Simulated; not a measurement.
# TbSbNi, a composed functional: a self-consistent calculation at fixed positions

Program: an electronic-structure code (development build), plane waves with its own PAW datasets. The cell is a known structure type with other elements put in, at an estimated volume. It was generated, and needn't be a real material.

## Input

Lengths are in Å, energies in eV and positions fractional. Keys for the starting density, mixing and convergence are left out.

```yaml
crystal:
  lattice:
    - [0.0, 3.1542, 3.1542]
    - [3.1542, 0.0, 3.1542]
    - [3.1542, 3.1542, 0.0]
  atoms:
    - { symbol: Tb, position: [0.5, 0.5, 0.5] }
    - { symbol: Sb, position: [0.0, 0.0, 0.0] }
    - { symbol: Ni, position: [0.25, 0.25, 0.25] }
kpoints:
  mp_grid: { grid: [5, 5, 5], shift: [0.0, 0.0, 0.0] }
magnetization:
  spin_polarized: false
scf:
  occupations: { method: fermi_dirac, width: 0.0498 }
  lower_state_search: "off"
hamiltonian:
  pseudopotentials: { kind: paw }
  xc: { exchange: { slater: 0.75, pbe: 0.25 }, correlation: lda }
basis:
  ecutwfc: 420
```

## Result

- Free energy: -21987.2782 eV per cell, -7329.0927 eV per atom (its zero depends on the PAW datasets)
- Energy extrapolated to zero smearing: -21987.1050 eV per cell
- Valence electrons: 52
- k-points at the start of the run: 10
- Spin: not polarised

Electrons near each atom are the smooth valence density's integral over a sphere (radii in Å: Tb 1.40, Sb 1.40, Ni 1.38). The spheres may overlap, only waves up to 11 Å⁻¹ are summed, and the values aren't ionic charges.

| Atom | Electrons |
|---|---|
| Tb 1 | 17.05 |
| Sb 2 | 13.32 |
| Ni 3 | 17.79 |

Long-wave Fourier components of the smooth valence density, as its integral over the cell times exp(-iG·r), in electrons:

| h k l | d, Å | Re | Im |
|---|---|---|---|
| 0 1 0 | 3.642 | -3.01 | -14.8 |
| 1 0 0 | 3.642 | -3.01 | -14.8 |
| 1 1 1 | 3.642 | -3.01 | 14.8 |
| 0 0 1 | 3.642 | -3.01 | -14.8 |
| 1 1 0 | 3.154 | 7.39 | 0.00 |
| 0 1 1 | 3.154 | 7.39 | 0.00 |
| 1 0 1 | 3.154 | 7.39 | 0.00 |
| 1 -1 0 | 2.230 | 26.8 | 0.00 |
| 0 1 -1 | 2.230 | 26.8 | 0.00 |
| 1 0 -1 | 2.230 | 26.8 | 0.00 |
| 1 2 1 | 2.230 | 26.8 | 0.00 |
| 2 1 1 | 2.230 | 26.8 | 0.00 |
| 1 1 2 | 2.230 | 26.8 | 0.00 |
| 0 2 1 | 1.902 | -1.71 | 9.96 |

This state isn't known to be the ground state.
